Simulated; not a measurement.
# Ga8Eu2, PBE: a self-consistent calculation at fixed positions

Program: an electronic-structure code (development build), plane waves with its own PAW datasets. The cell matches entry 1524757 of the Crystallography Open Database, at 0.991 times its volume per atom.

## Input

Lengths are in Å, energies in eV and positions fractional. Keys for the starting density, mixing and convergence are left out.

```yaml
crystal:
  lattice:
    - [0.0, 4.40677115, 0.0]
    - [2.20338557, -2.20338557, 5.34395777]
    - [-4.40677115, 0.0, 10.68791554]
  atoms:
    - { symbol: Ga, position: [0.125, 0.25, 0.625] }
    - { symbol: Ga, position: [0.625, 0.25, 0.125] }
    - { symbol: Ga, position: [0.375, 0.75, 0.875] }
    - { symbol: Ga, position: [0.875, 0.75, 0.375] }
    - { symbol: Ga, position: [0.19, 0.38, 0.19] }
    - { symbol: Ga, position: [0.69, 0.38, 0.69] }
    - { symbol: Ga, position: [0.31, 0.62, 0.31] }
    - { symbol: Ga, position: [0.81, 0.62, 0.81] }
    - { symbol: Eu, position: [0.0, 0.0, 0.0] }
    - { symbol: Eu, position: [0.5, 0.0, 0.5] }
kpoints:
  mp_grid: { grid: [5, 5, 3], shift: [0.0, 0.5, 0.0] }
magnetization:
  spin_polarized: true
scf:
  occupations: { method: fermi_dirac }
hamiltonian:
  pseudopotentials: { kind: paw }
  xc: pbe
basis:
  ecutwfc: 420
```

## Result

- Free energy: -47801.6570 eV per cell, -4780.1657 eV per atom (its zero depends on the PAW datasets)
- Energy extrapolated to zero smearing: -47801.5841 eV per cell
- Valence electrons: 138
- k-points at the start of the run: 24
- Spin: collinear
- Total spin moment of the cell: about 13.8 μB

Electrons near each atom are the smooth valence density's integral over a sphere (radii in Å: Ga 1.40, Eu 1.40). The spheres may overlap, only waves up to 11 Å⁻¹ are summed, and the values aren't ionic charges. The spin moments are the program's own, from other spheres that don't overlap.

| Atom | Electrons | Spin moment, μB |
|---|---|---|
| Ga 1 | 12.11 | -0.01 |
| Ga 2 | 12.11 | -0.01 |
| Ga 3 | 12.11 | -0.01 |
| Ga 4 | 12.11 | -0.01 |
| Ga 5 | 12.16 | -0.01 |
| Ga 6 | 12.16 | -0.01 |
| Ga 7 | 12.16 | -0.01 |
| Ga 8 | 12.16 | -0.01 |
| Eu 9 | 14.73 | 6.80 |
| Eu 10 | 14.73 | 6.80 |

Long-wave Fourier components of the smooth valence density, as its integral over the cell times exp(-iG·r), in electrons:

| h k l | d, Å | Re | Im |
|---|---|---|---|
| 0 1 2 | 5.344 | -15.1 | 0.00 |
| 1 0 1 | 4.074 | -6.44 | 0.00 |
| 1 -1 -1 | 4.074 | -6.44 | 0.00 |
| 0 0 2 | 4.074 | -6.44 | 0.00 |
| 0 1 0 | 4.074 | -6.44 | 0.00 |
| 1 0 -1 | 3.116 | 19.9 | 0.00 |
| 1 -1 1 | 3.116 | 19.9 | 0.00 |
| 1 1 3 | 2.771 | 40.2 | 0.00 |
| 1 -2 -3 | 2.771 | 40.2 | 0.00 |
| 0 1 4 | 2.771 | 40.2 | 0.00 |
| 0 2 2 | 2.771 | 40.2 | 0.00 |
| 1 0 3 | 2.692 | 53.8 | 0.00 |
| 1 -1 -3 | 2.692 | 53.8 | 0.00 |
| 1 1 1 | 2.692 | 53.8 | 0.00 |

This state isn't known to be the ground state.
